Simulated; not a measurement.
# O3SGd2Na2, PBE: a self-consistent calculation at fixed positions

Program: an electronic-structure code (development build), plane waves with its own PAW datasets. The cell is a crystal's, with a point defect. It was generated, and needn't be a real material.

## Input

Lengths are in Å, energies in eV and positions fractional. Keys for the starting density, mixing and convergence are left out.

```yaml
crystal:
  lattice:
    - [-0.054593, 4.828607, 0.009028]
    - [4.908987, -0.054593, 0.05012]
    - [2.370637, 2.376819, -5.408873]
  atoms:
    - { symbol: O, position: [0.209166, 0.219734, 0.569044] }
    - { symbol: O, position: [0.97986, 0.486845, 0.064522] }
    - { symbol: S, position: [0.507771, 0.029464, 0.934259] }
    - { symbol: O, position: [0.766552, 0.786945, 0.435468] }
    - { symbol: Gd, position: [0.991597, 0.996455, 0.997562] }
    - { symbol: Gd, position: [0.736464, 0.22179, 0.512041] }
    - { symbol: Na, position: [0.500617, 0.499522, 0.991843] }
    - { symbol: Na, position: [0.25136, 0.738135, 0.499988] }
kpoints:
  mp_grid: { grid: [4, 4, 4], shift: [0.0, 0.5, 0.0] }
magnetization:
  spin_polarized: false
scf:
  occupations: { method: fermi_dirac }
  lower_state_search: "off"
hamiltonian:
  pseudopotentials: { kind: paw }
  xc: pbe
basis:
  ecutwfc: 420
```

## Result

- Free energy: -24236.5100 eV per cell, -3029.5637 eV per atom (its zero depends on the PAW datasets)
- Energy extrapolated to zero smearing: -24235.7511 eV per cell
- Valence electrons: 78
- k-points at the start of the run: 32
- Spin: not polarised

Electrons near each atom are the smooth valence density's integral over a sphere (radii in Å: O 0.95, S 1.32, Gd 1.40, Na 1.40). The spheres may overlap, only waves up to 11 Å⁻¹ are summed, and the values aren't ionic charges.

| Atom | Electrons |
|---|---|
| O 1 | 5.59 |
| O 2 | 5.57 |
| S 3 | 5.86 |
| O 4 | 5.58 |
| Gd 5 | 16.08 |
| Gd 6 | 16.01 |
| Na 7 | 8.51 |
| Na 8 | 8.35 |

Long-wave Fourier components of the smooth valence density, as its integral over the cell times exp(-iG·r), in electrons:

| h k l | d, Å | Re | Im |
|---|---|---|---|
| 0 0 1 | 5.438 | -0.68 | 1.62 |
| 0 1 0 | 4.508 | 9.03 | -6.87 |
| 0 1 1 | 4.439 | 6.48 | 8.65 |
| 1 0 0 | 4.419 | 7.80 | 7.70 |
| 1 0 1 | 4.406 | 9.93 | -8.27 |
| 1 -1 0 | 3.481 | 1.60 | 2.29 |
| 1 1 1 | 3.403 | 1.88 | -0.44 |
| 1 -1 1 | 2.947 | 19.3 | -2.03 |
| 0 1 -1 | 2.945 | -5.52 | 0.16 |
| 1 -1 -1 | 2.916 | 19.0 | -3.06 |
| 1 1 0 | 2.908 | 18.2 | 3.12 |
| 1 0 -1 | 2.905 | 1.91 | 0.25 |
| 1 0 2 | 2.893 | 0.47 | -1.11 |
| 0 1 2 | 2.887 | -3.10 | 1.05 |

This state isn't known to be the ground state.
